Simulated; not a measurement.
# Tl2Au2P2Se6, PBEsol: a self-consistent calculation at fixed positions

Program: an electronic-structure code (development build), plane waves with its own PAW datasets. The cell is strained, with displaced atoms. It was generated, and needn't be a real material.

## Input

Lengths are in Å, energies in eV and positions fractional. Keys for the starting density, mixing and convergence are left out.

```yaml
crystal:
  lattice:
    - [6.036684, 3.49661, -0.078269]
    - [6.170669, -3.725417, -0.003978]
    - [-1.816146, -3.500245, -7.239199]
  atoms:
    - { symbol: Tl, position: [0.036269, 0.282185, 0.781355] }
    - { symbol: Tl, position: [0.947493, 0.716994, 0.246734] }
    - { symbol: Au, position: [0.203363, 0.788648, 0.98419] }
    - { symbol: Au, position: [0.74908, 0.24745, 0.997588] }
    - { symbol: P, position: [0.374523, 0.0464, 0.358755] }
    - { symbol: P, position: [0.603736, 0.968534, 0.656186] }
    - { symbol: Se, position: [0.444091, 0.226634, 0.211268] }
    - { symbol: Se, position: [0.57313, 0.791015, 0.798076] }
    - { symbol: Se, position: [0.974569, 0.805576, 0.674561] }
    - { symbol: Se, position: [0.465592, 0.71019, 0.313782] }
    - { symbol: Se, position: [0.013347, 0.199966, 0.303781] }
    - { symbol: Se, position: [0.45654, 0.338439, 0.64245] }
kpoints:
  mp_grid: { grid: [4, 3, 3], shift: [0.0, 0.5, 0.5] }
magnetization:
  spin_polarized: false
scf:
  occupations: { method: fermi_dirac }
  lower_state_search: "off"
hamiltonian:
  pseudopotentials: { kind: paw }
  xc: pbesol
basis:
  ecutwfc: 420
```

## Result

- Free energy: -82630.6303 eV per cell, -6885.8859 eV per atom (its zero depends on the PAW datasets)
- Energy extrapolated to zero smearing: -82630.6294 eV per cell
- Valence electrons: 170
- k-points at the start of the run: 19
- Spin: not polarised

Electrons near each atom are the smooth valence density's integral over a sphere (radii in Å: Tl 1.40, Au 1.40, P 1.39, Se 1.40). The spheres may overlap, only waves up to 11 Å⁻¹ are summed, and the values aren't ionic charges.

| Atom | Electrons |
|---|---|
| Tl 1 | 11.11 |
| Tl 2 | 11.10 |
| Au 3 | 17.86 |
| Au 4 | 17.81 |
| P 5 | 5.44 |
| P 6 | 5.76 |
| Se 7 | 15.13 |
| Se 8 | 15.46 |
| Se 9 | 15.19 |
| Se 10 | 15.08 |
| Se 11 | 15.38 |
| Se 12 | 14.95 |

Long-wave Fourier components of the smooth valence density, as its integral over the cell times exp(-iG·r), in electrons:

| h k l | d, Å | Re | Im |
|---|---|---|---|
| 0 0 1 | 7.288 | 13.4 | -1.16 |
| 0 1 0 | 6.074 | 11.3 | 0.34 |
| 1 1 0 | 5.917 | 16.7 | 3.41 |
| 1 0 -1 | 5.837 | 16.6 | 2.20 |
| 0 1 1 | 5.460 | -7.89 | -1.05 |
| 1 0 0 | 5.408 | -5.84 | -2.98 |
| 1 1 -1 | 5.263 | 32.7 | -2.68 |
| 0 1 -1 | 4.141 | 15.0 | -0.42 |
| 1 1 1 | 4.128 | 11.1 | -8.05 |
| 1 0 -2 | 4.011 | 0.72 | -2.63 |
| 0 0 2 | 3.644 | -38.7 | 1.91 |
| 1 0 1 | 3.611 | -4.54 | 5.50 |
| 1 -1 -1 | 3.608 | -28.1 | -7.46 |
| 1 2 0 | 3.601 | -0.87 | -4.70 |

This state isn't known to be the ground state.
